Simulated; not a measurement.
# Te2Si3Cl2O6, PBE: a self-consistent calculation at fixed positions

Program: an electronic-structure code (development build), plane waves with its own PAW datasets. The cell is a known structure type with other elements put in, then strained and with its atoms displaced. It was generated, and needn't be a real material.

## Input

Lengths are in Å, energies in eV and positions fractional. Keys for the starting density, mixing and convergence are left out.

```yaml
crystal:
  lattice:
    - [4.61196, 3.225371, -0.027104]
    - [4.648216, -3.277474, 0.020197]
    - [2.724063, 0.038831, -7.396009]
  atoms:
    - { symbol: Te, position: [0.813959, 0.844168, 0.739951] }
    - { symbol: Te, position: [0.15966, 0.199852, 0.278642] }
    - { symbol: Si, position: [0.980779, 0.021672, 2.3e-05] }
    - { symbol: Si, position: [0.457421, 0.455344, 0.795484] }
    - { symbol: Si, position: [0.546528, 0.560645, 0.159337] }
    - { symbol: Cl, position: [0.310891, 0.253711, 0.635643] }
    - { symbol: Cl, position: [0.702239, 0.771698, 0.339178] }
    - { symbol: O, position: [0.70442, 0.117051, 0.864991] }
    - { symbol: O, position: [0.86923, 0.272835, 0.163052] }
    - { symbol: O, position: [0.324231, 0.891055, 0.136651] }
    - { symbol: O, position: [0.077963, 0.724133, 0.858156] }
    - { symbol: O, position: [0.424439, 0.342673, 0.1125] }
    - { symbol: O, position: [0.685301, 0.623755, 0.841259] }
kpoints:
  mp_grid: { grid: [4, 4, 3], shift: [0.0, 0.0, 0.0] }
magnetization:
  spin_polarized: false
scf:
  occupations: { method: fermi_dirac }
  lower_state_search: "off"
hamiltonian:
  pseudopotentials: { kind: paw }
  xc: pbe
basis:
  ecutwfc: 420
```

## Result

- Free energy: -21421.1003 eV per cell, -1647.7769 eV per atom (its zero depends on the PAW datasets)
- Energy extrapolated to zero smearing: -21421.0431 eV per cell
- Valence electrons: 94
- k-points at the start of the run: 26
- Spin: not polarised

Electrons near each atom are the smooth valence density's integral over a sphere (radii in Å: Te 1.40, Si 1.40, Cl 1.28, O 0.95). The spheres may overlap, only waves up to 11 Å⁻¹ are summed, and the values aren't ionic charges.

| Atom | Electrons |
|---|---|
| Te 1 | 15.92 |
| Te 2 | 14.30 |
| Si 3 | 3.24 |
| Si 4 | 3.25 |
| Si 5 | 3.92 |
| Cl 6 | 6.22 |
| Cl 7 | 6.16 |
| O 8 | 5.81 |
| O 9 | 5.72 |
| O 10 | 5.65 |
| O 11 | 5.80 |
| O 12 | 5.80 |
| O 13 | 6.13 |

Long-wave Fourier components of the smooth valence density, as its integral over the cell times exp(-iG·r), in electrons:

| h k l | d, Å | Re | Im |
|---|---|---|---|
| 0 0 1 | 7.393 | 16.3 | 0.53 |
| 0 1 0 | 5.245 | 9.37 | -2.56 |
| 1 0 0 | 5.167 | 3.46 | 5.67 |
| 1 0 1 | 4.748 | -21.4 | 4.01 |
| 0 1 1 | 4.742 | -22.0 | 1.74 |
| 1 1 1 | 4.484 | -15.3 | 1.31 |
| 1 1 0 | 4.343 | -11.3 | 2.44 |
| 0 1 -1 | 3.927 | 19.3 | 0.55 |
| 1 0 -1 | 3.859 | 17.4 | 2.71 |
| 0 0 2 | 3.697 | -29.6 | 1.59 |
| 1 1 2 | 3.470 | 9.74 | -1.94 |
| 1 0 2 | 3.374 | -19.2 | 1.59 |
| 0 1 2 | 3.349 | -17.4 | -0.94 |
| 1 1 -1 | 3.281 | 37.1 | 2.35 |

This state isn't known to be the ground state.
